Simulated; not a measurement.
# Ba3As2O8Li, r2SCAN: a self-consistent calculation at fixed positions

Program: an electronic-structure code (development build), plane waves with its own PAW datasets. The cell is a crystal's, with a point defect. It was generated, and needn't be a real material.

## Input

Lengths are in Å, energies in eV and positions fractional. Keys for the starting density, mixing and convergence are left out.

```yaml
crystal:
  lattice:
    - [3.04933, 5.271683, 0.054288]
    - [-2.994251, 5.239883, -0.152059]
    - [0.234039, -3.572898, 7.199806]
  atoms:
    - { symbol: Ba, position: [0.994198, 0.996577, 0.001774] }
    - { symbol: Ba, position: [0.200265, 0.19694, 0.613946] }
    - { symbol: Ba, position: [0.788745, 0.793865, 0.376127] }
    - { symbol: As, position: [0.41379, 0.408893, 0.221256] }
    - { symbol: As, position: [0.588342, 0.592624, 0.775369] }
    - { symbol: O, position: [0.276143, 0.759188, 0.306238] }
    - { symbol: O, position: [0.273734, 0.271609, 0.303286] }
    - { symbol: O, position: [0.749251, 0.279938, 0.305722] }
    - { symbol: O, position: [0.720824, 0.248255, 0.690534] }
    - { symbol: O, position: [0.254584, 0.724142, 0.694679] }
    - { symbol: O, position: [0.722017, 0.724457, 0.696414] }
    - { symbol: O, position: [0.322532, 0.333365, 0.983078] }
    - { symbol: O, position: [0.672595, 0.675925, 0.019386] }
    - { symbol: Li, position: [0.515746, 0.48608, 0.972646] }
kpoints:
  mp_grid: { grid: [4, 4, 3], shift: [0.0, 0.5, 0.0] }
magnetization:
  spin_polarized: false
scf:
  occupations: { method: gaussian, width: 0.0638 }
  lower_state_search: "off"
hamiltonian:
  pseudopotentials: { kind: paw }
  xc: r2scan
total_charge: -1
basis:
  ecutwfc: 500
```

## Result

- Free energy: -32373.8793 eV per cell, -2312.4199 eV per atom (its zero depends on the PAW datasets)
- Energy extrapolated to zero smearing: -32373.8704 eV per cell
- Valence electrons: 112
- k-points at the start of the run: 24
- Spin: not polarised

Electrons near each atom are the smooth valence density's integral over a sphere (radii in Å: Ba 1.40, As 1.40, O 0.95, Li 1.40). The spheres may overlap, only waves up to 11 Å⁻¹ are summed, and the values aren't ionic charges.

| Atom | Electrons |
|---|---|
| Ba 1 | 7.36 |
| Ba 2 | 7.39 |
| Ba 3 | 7.38 |
| As 4 | 16.09 |
| As 5 | 16.32 |
| O 6 | 5.75 |
| O 7 | 5.67 |
| O 8 | 5.74 |
| O 9 | 5.77 |
| O 10 | 5.74 |
| O 11 | 5.72 |
| O 12 | 5.81 |
| O 13 | 5.82 |
| Li 14 | 4.46 |

Long-wave Fourier components of the smooth valence density, as its integral over the cell times exp(-iG·r), in electrons:

| h k l | d, Å | Re | Im |
|---|---|---|---|
| 0 0 1 | 7.153 | 3.01 | -0.12 |
| 1 0 0 | 5.168 | -22.7 | 0.57 |
| 1 1 -1 | 5.127 | -17.3 | 0.67 |
| 0 1 0 | 4.980 | -21.4 | 0.27 |
| 0 1 -1 | 4.817 | 7.81 | 0.77 |
| 1 1 0 | 4.683 | 13.6 | -1.04 |
| 1 0 -1 | 4.630 | 7.67 | 0.81 |
| 1 0 1 | 3.854 | -19.3 | -0.23 |
| 1 1 -2 | 3.791 | -16.1 | 0.89 |
| 0 1 1 | 3.613 | -20.4 | -0.30 |
| 0 0 2 | 3.577 | -26.6 | -0.06 |
| 0 1 -2 | 3.431 | 21.1 | -0.26 |
| 1 1 1 | 3.293 | 23.2 | 1.66 |
| 1 0 -2 | 3.245 | 20.3 | 0.07 |

This state isn't known to be the ground state.
